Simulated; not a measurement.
# AuSnCu2S4, PBE: a self-consistent calculation at fixed positions

Program: an electronic-structure code (development build), plane waves with its own PAW datasets. The cell is a known structure type with other elements put in, then strained and with its atoms displaced. It was generated, and needn't be a real material.

## Input

Lengths are in Å, energies in eV and positions fractional. Keys for the starting density, mixing and convergence are left out.

```yaml
crystal:
  lattice:
    - [0.040912, 5.729473, 0.036305]
    - [5.603031, 0.040912, 0.06804]
    - [2.755758, 2.849862, -5.279596]
  atoms:
    - { symbol: Au, position: [0.982883, 0.005212, 0.003368] }
    - { symbol: Sn, position: [0.494661, 0.506111, 0.012761] }
    - { symbol: Cu, position: [0.245263, 0.732323, 0.505901] }
    - { symbol: Cu, position: [0.751809, 0.257413, 0.481947] }
    - { symbol: S, position: [0.609353, 0.604043, 0.269264] }
    - { symbol: S, position: [0.375667, 0.869119, 0.734041] }
    - { symbol: S, position: [0.152223, 0.124808, 0.250937] }
    - { symbol: S, position: [0.890994, 0.384517, 0.722504] }
kpoints:
  mp_grid: { grid: [4, 4, 4], shift: [0.0, 0.0, 0.5] }
magnetization:
  spin_polarized: false
scf:
  occupations: { method: fermi_dirac }
  lower_state_search: "off"
hamiltonian:
  pseudopotentials: { kind: paw }
  xc: pbe
basis:
  ecutwfc: 420
```

## Result

- Free energy: -36033.6356 eV per cell, -4504.2044 eV per atom (its zero depends on the PAW datasets)
- Energy extrapolated to zero smearing: -36033.5647 eV per cell
- Valence electrons: 95
- k-points at the start of the run: 32
- Spin: not polarised

Electrons near each atom are the smooth valence density's integral over a sphere (radii in Å: Au 1.40, Sn 1.40, Cu 1.40, S 1.32). The spheres may overlap, only waves up to 11 Å⁻¹ are summed, and the values aren't ionic charges.

| Atom | Electrons |
|---|---|
| Au 1 | 17.84 |
| Sn 2 | 12.40 |
| Cu 3 | 18.63 |
| Cu 4 | 18.47 |
| S 5 | 5.49 |
| S 6 | 5.36 |
| S 7 | 5.40 |
| S 8 | 5.38 |

Long-wave Fourier components of the smooth valence density, as its integral over the cell times exp(-iG·r), in electrons:

| h k l | d, Å | Re | Im |
|---|---|---|---|
| 0 0 1 | 5.330 | -8.84 | -2.59 |
| 1 0 0 | 5.073 | 4.78 | 0.18 |
| 1 0 1 | 5.020 | 6.20 | 2.57 |
| 0 1 0 | 5.009 | 1.38 | -0.33 |
| 0 1 1 | 4.909 | 4.77 | 0.40 |
| 1 1 1 | 4.034 | -8.05 | -1.83 |
| 1 -1 0 | 3.977 | -8.35 | 2.98 |
| 1 1 0 | 3.258 | 50.8 | -9.58 |
| 1 -1 1 | 3.201 | 50.0 | -9.61 |
| 1 1 2 | 3.176 | 49.5 | 13.8 |
| 1 -1 -1 | 3.175 | 51.4 | 12.7 |
| 1 0 -1 | 3.037 | 1.22 | -0.29 |
| 0 1 -1 | 3.034 | 9.12 | -0.64 |
| 1 0 2 | 3.003 | 0.20 | 1.47 |

This state isn't known to be the ground state.
